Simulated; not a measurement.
# PtSnZr, r2SCAN: a self-consistent calculation at fixed positions

Program: an electronic-structure code (development build), plane waves with its own PAW datasets. The cell is a known structure type with other elements put in, at an estimated volume. It was generated, and needn't be a real material.

## Input

Lengths are in Å, energies in eV and positions fractional. Keys for the starting density, mixing and convergence are left out.

```yaml
crystal:
  lattice:
    - [0.0, 3.156898, 3.156898]
    - [3.156898, 0.0, 3.156898]
    - [3.156898, 3.156898, 0.0]
  atoms:
    - { symbol: Pt, position: [0.5, 0.5, 0.5] }
    - { symbol: Sn, position: [0.0, 0.0, 0.0] }
    - { symbol: Zr, position: [0.25, 0.25, 0.25] }
kpoints:
  mp_grid: { grid: [5, 5, 5], shift: [0.0, 0.0, 0.0] }
magnetization:
  spin_polarized: false
scf:
  occupations: { method: fermi_dirac }
  lower_state_search: "off"
hamiltonian:
  pseudopotentials: { kind: paw }
  xc: r2scan
basis:
  ecutwfc: 500
```

## Result

- Free energy: -22771.2639 eV per cell, -7590.4213 eV per atom (its zero depends on the PAW datasets)
- Energy extrapolated to zero smearing: -22771.2451 eV per cell
- Valence electrons: 44
- k-points at the start of the run: 10
- Spin: not polarised

Electrons near each atom are the smooth valence density's integral over a sphere (radii in Å: Pt 1.40, Sn 1.40, Zr 1.40). The spheres may overlap, only waves up to 11 Å⁻¹ are summed, and the values aren't ionic charges.

| Atom | Electrons |
|---|---|
| Pt 1 | 17.09 |
| Sn 2 | 12.52 |
| Zr 3 | 10.33 |

Long-wave Fourier components of the smooth valence density, as its integral over the cell times exp(-iG·r), in electrons:

| h k l | d, Å | Re | Im |
|---|---|---|---|
| 0 0 1 | 3.645 | -3.23 | -7.17 |
| 0 1 0 | 3.645 | -3.23 | -7.17 |
| 1 0 0 | 3.645 | -3.23 | -7.17 |
| 1 1 1 | 3.645 | -3.23 | 7.17 |
| 0 1 1 | 3.157 | 13.6 | 0.00 |
| 1 0 1 | 3.157 | 13.6 | 0.00 |
| 1 1 0 | 3.157 | 13.6 | 0.00 |
| 0 1 -1 | 2.232 | 17.5 | 0.00 |
| 1 0 -1 | 2.232 | 17.5 | 0.00 |
| 1 1 2 | 2.232 | 17.5 | 0.00 |
| 1 2 1 | 2.232 | 17.5 | 0.00 |
| 1 -1 0 | 2.232 | 17.5 | 0.00 |
| 2 1 1 | 2.232 | 17.5 | 0.00 |
| 0 1 2 | 1.904 | -0.93 | 2.78 |

This state isn't known to be the ground state.
